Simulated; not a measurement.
# Ga2BiO4, LDA: a self-consistent calculation at fixed positions

Program: an electronic-structure code (development build), plane waves with its own PAW datasets. The cell is a known structure type with other elements put in, then strained and with its atoms displaced. It was generated, and needn't be a real material.

## Input

Lengths are in Å, energies in eV and positions fractional. Keys for the starting density, mixing and convergence are left out.

```yaml
crystal:
  lattice:
    - [0.014163, 4.979963, -0.128209]
    - [4.644212, 0.014163, -0.214451]
    - [2.522909, 2.612879, -4.823766]
  atoms:
    - { symbol: Ga, position: [0.484742, 0.47647, 0.97844] }
    - { symbol: Ga, position: [0.761943, 0.29973, 0.497596] }
    - { symbol: Bi, position: [0.040909, 0.957476, 0.998444] }
    - { symbol: O, position: [0.386408, 0.386515, 0.718761] }
    - { symbol: O, position: [0.585744, 0.133954, 0.280642] }
    - { symbol: O, position: [0.893874, 0.907727, 0.710139] }
    - { symbol: O, position: [0.160753, 0.616044, 0.319073] }
kpoints:
  mp_grid: { grid: [4, 5, 4], shift: [0.0, 0.0, 0.0] }
magnetization:
  spin_polarized: false
scf:
  occupations: { method: tetrahedron }
  lower_state_search: "off"
hamiltonian:
  pseudopotentials: { kind: paw }
  xc: lda
basis:
  ecutwfc: 420
```

## Result

- Free energy: -21716.1616 eV per cell, -3102.3088 eV per atom (its zero depends on the PAW datasets)
- Valence electrons: 65
- k-points at the start of the run: 42
- Spin: not polarised

Electrons near each atom are the smooth valence density's integral over a sphere (radii in Å: Ga 1.40, Bi 1.40, O 0.95). The spheres may overlap, only waves up to 11 Å⁻¹ are summed, and the values aren't ionic charges.

| Atom | Electrons |
|---|---|
| Ga 1 | 11.95 |
| Ga 2 | 12.40 |
| Bi 3 | 12.92 |
| O 4 | 5.66 |
| O 5 | 5.44 |
| O 6 | 5.53 |
| O 7 | 5.52 |

Long-wave Fourier components of the smooth valence density, as its integral over the cell times exp(-iG·r), in electrons:

| h k l | d, Å | Re | Im |
|---|---|---|---|
| 0 0 1 | 4.634 | 5.08 | 1.62 |
| 1 0 1 | 4.478 | -2.35 | -12.2 |
| 0 1 1 | 4.296 | 3.56 | 9.67 |
| 1 0 0 | 4.295 | -1.05 | 4.78 |
| 0 1 0 | 4.005 | -3.57 | -9.34 |
| 1 1 1 | 3.394 | 7.94 | 4.60 |
| 1 -1 0 | 3.385 | 8.20 | -6.77 |
| 1 1 2 | 2.877 | 20.7 | -13.5 |
| 1 -1 -1 | 2.773 | 24.3 | -19.5 |
| 1 -1 1 | 2.696 | 22.8 | 14.6 |
| 1 0 2 | 2.686 | 3.19 | 4.20 |
| 0 1 2 | 2.680 | -4.96 | -9.77 |
| 1 1 0 | 2.618 | 24.4 | 14.7 |
| 1 0 -1 | 2.567 | -2.23 | -10.0 |

This state isn't known to be the ground state.
